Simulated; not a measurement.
# NS2Cl6In, a composed functional: a self-consistent calculation at fixed positions

Program: an electronic-structure code (development build), plane waves with its own PAW datasets. The cell is a known structure type with other elements put in, at an estimated volume, with no exact symmetry. It was generated, and needn't be a real material.

## Input

Lengths are in Å, energies in eV and positions fractional. Keys for the starting density, mixing and convergence are left out.

```yaml
crystal:
  lattice:
    - [0.03152755, -0.02212119, 7.13947397]
    - [4.69461263, -4.02342087, 3.602949]
    - [4.67454625, 4.03678267, -3.56148198]
  atoms:
    - { symbol: "N", position: [0.009748, 0.503173, 0.512993] }
    - { symbol: S, position: [0.191992, 0.30339, 0.683869] }
    - { symbol: S, position: [0.810566, 0.667687, 0.292436] }
    - { symbol: Cl, position: [0.284782, 0.715747, 0.302507] }
    - { symbol: Cl, position: [0.743765, 0.284605, 0.708835] }
    - { symbol: In, position: [0.995712, 0.001143, 0.988471] }
    - { symbol: Cl, position: [0.216008, 0.173824, 0.160697] }
    - { symbol: Cl, position: [0.237084, 0.815244, 0.824097] }
    - { symbol: Cl, position: [0.753705, 0.187492, 0.177824] }
    - { symbol: Cl, position: [0.769779, 0.811714, 0.838229] }
kpoints:
  mp_grid: { grid: [4, 3, 3], shift: [0.0, 0.0, 0.0] }
magnetization:
  spin_polarized: false
scf:
  occupations: { method: fermi_dirac, width: 0.0321 }
  lower_state_search: "off"
hamiltonian:
  pseudopotentials: { kind: paw }
  xc: { exchange: { rpw86: 0.59, b88: 0.41 }, correlation: pbe }
basis:
  ecutwfc: 420
```

## Result

- Free energy: -14386.2308 eV per cell, -1438.6231 eV per atom (its zero depends on the PAW datasets)
- Energy extrapolated to zero smearing: -14386.1953 eV per cell
- Valence electrons: 72
- k-points at the start of the run: 19
- Spin: not polarised

Electrons near each atom are the smooth valence density's integral over a sphere (radii in Å: N 1.02, S 1.32, Cl 1.28, In 1.40). The spheres may overlap, only waves up to 11 Å⁻¹ are summed, and the values aren't ionic charges.

| Atom | Electrons |
|---|---|
| N 1 | 5.29 |
| S 2 | 5.78 |
| S 3 | 5.55 |
| Cl 4 | 6.10 |
| Cl 5 | 6.18 |
| In 6 | 11.94 |
| Cl 7 | 6.21 |
| Cl 8 | 6.19 |
| Cl 9 | 6.11 |
| Cl 10 | 6.16 |

Long-wave Fourier components of the smooth valence density, as its integral over the cell times exp(-iG·r), in electrons:

| h k l | d, Å | Re | Im |
|---|---|---|---|
| 0 0 1 | 6.109 | 11.5 | 1.00 |
| 0 1 0 | 6.092 | 9.69 | -0.13 |
| 1 1 0 | 5.703 | 10.2 | -1.85 |
| 1 0 -1 | 5.654 | 9.30 | -0.37 |
| 1 1 -1 | 5.354 | 15.7 | -0.23 |
| 1 0 0 | 5.321 | 19.0 | 0.26 |
| 0 1 1 | 4.684 | 19.6 | 0.96 |
| 0 1 -1 | 4.019 | 18.5 | -0.52 |
| 2 1 -1 | 3.570 | 9.63 | -3.22 |
| 1 2 0 | 3.534 | 11.0 | -0.46 |
| 1 1 1 | 3.531 | 10.4 | 0.10 |
| 1 0 -2 | 3.517 | 10.0 | -0.94 |
| 1 -1 -1 | 3.501 | 13.8 | -0.96 |
| 1 2 -1 | 3.290 | 2.43 | -0.49 |

This state isn't known to be the ground state.
